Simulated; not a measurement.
# Na2Nb2O6, r2SCAN: a self-consistent calculation at fixed positions

Program: an electronic-structure code (development build), plane waves with its own PAW datasets. The cell is strained, with displaced atoms. It was generated, and needn't be a real material.

## Input

Lengths are in Å, energies in eV and positions fractional. Keys for the starting density, mixing and convergence are left out.

```yaml
crystal:
  lattice:
    - [2.7927, 4.596276, 0.091473]
    - [-2.712058, 4.549718, 0.12546]
    - [-0.060031, -2.926501, 5.349451]
  atoms:
    - { symbol: Na, position: [0.350579, 0.362429, 0.076293] }
    - { symbol: Na, position: [0.662863, 0.655486, 0.960955] }
    - { symbol: Nb, position: [0.14624, 0.160527, 0.434593] }
    - { symbol: Nb, position: [0.842657, 0.860646, 0.553776] }
    - { symbol: O, position: [0.524013, 0.998147, 0.717299] }
    - { symbol: O, position: [0.17189, 0.588845, 0.722201] }
    - { symbol: O, position: [0.990834, 0.184916, 0.719258] }
    - { symbol: O, position: [0.480915, 0.996884, 0.299014] }
    - { symbol: O, position: [0.82461, 0.433042, 0.27449] }
    - { symbol: O, position: [0.019851, 0.812658, 0.285964] }
kpoints:
  mp_grid: { grid: [4, 4, 4], shift: [0.0, 0.0, 0.0] }
magnetization:
  spin_polarized: false
scf:
  occupations: { method: cold, width: 0.0813 }
  lower_state_search: "off"
hamiltonian:
  pseudopotentials: { kind: paw }
  xc: r2scan
basis:
  ecutwfc: 500
```

## Result

- Free energy: -15526.5131 eV per cell, -1552.6513 eV per atom (its zero depends on the PAW datasets)
- Energy extrapolated to zero smearing: -15526.5131 eV per cell
- Valence electrons: 80
- k-points at the start of the run: 36
- Spin: not polarised

Electrons near each atom are the smooth valence density's integral over a sphere (radii in Å: Na 1.40, Nb 1.40, O 0.95). The spheres may overlap, only waves up to 11 Å⁻¹ are summed, and the values aren't ionic charges.

| Atom | Electrons |
|---|---|
| Na 1 | 8.29 |
| Na 2 | 8.37 |
| Nb 3 | 11.78 |
| Nb 4 | 11.91 |
| O 5 | 5.71 |
| O 6 | 5.73 |
| O 7 | 5.71 |
| O 8 | 5.81 |
| O 9 | 5.78 |
| O 10 | 5.73 |

Long-wave Fourier components of the smooth valence density, as the integral over the cell of the density times exp(-iG·r), in electrons:

| h k l | d, Å | Re | Im |
|---|---|---|---|
| 0 0 1 | 5.417 | -10.9 | -2.15 |
| 1 0 0 | 4.577 | 7.19 | 0.60 |
| 0 1 0 | 4.538 | 7.12 | 0.71 |
| 1 1 -1 | 4.346 | 6.13 | -1.33 |
| 1 0 -1 | 4.079 | -14.7 | -0.04 |
| 1 1 0 | 4.064 | -15.5 | 0.53 |
| 0 1 -1 | 3.995 | -15.0 | -0.77 |
| 0 1 1 | 3.122 | -20.6 | 2.50 |
| 1 0 1 | 3.108 | -16.5 | 1.15 |
| 1 1 -2 | 2.968 | -19.4 | 0.60 |
| 1 -1 0 | 2.752 | 11.7 | 0.97 |
| 0 0 2 | 2.708 | -5.07 | -0.76 |
| 1 1 1 | 2.708 | -1.14 | 0.00 |
| 2 1 -1 | 2.685 | 14.7 | -0.62 |

This state isn't known to be the ground state.
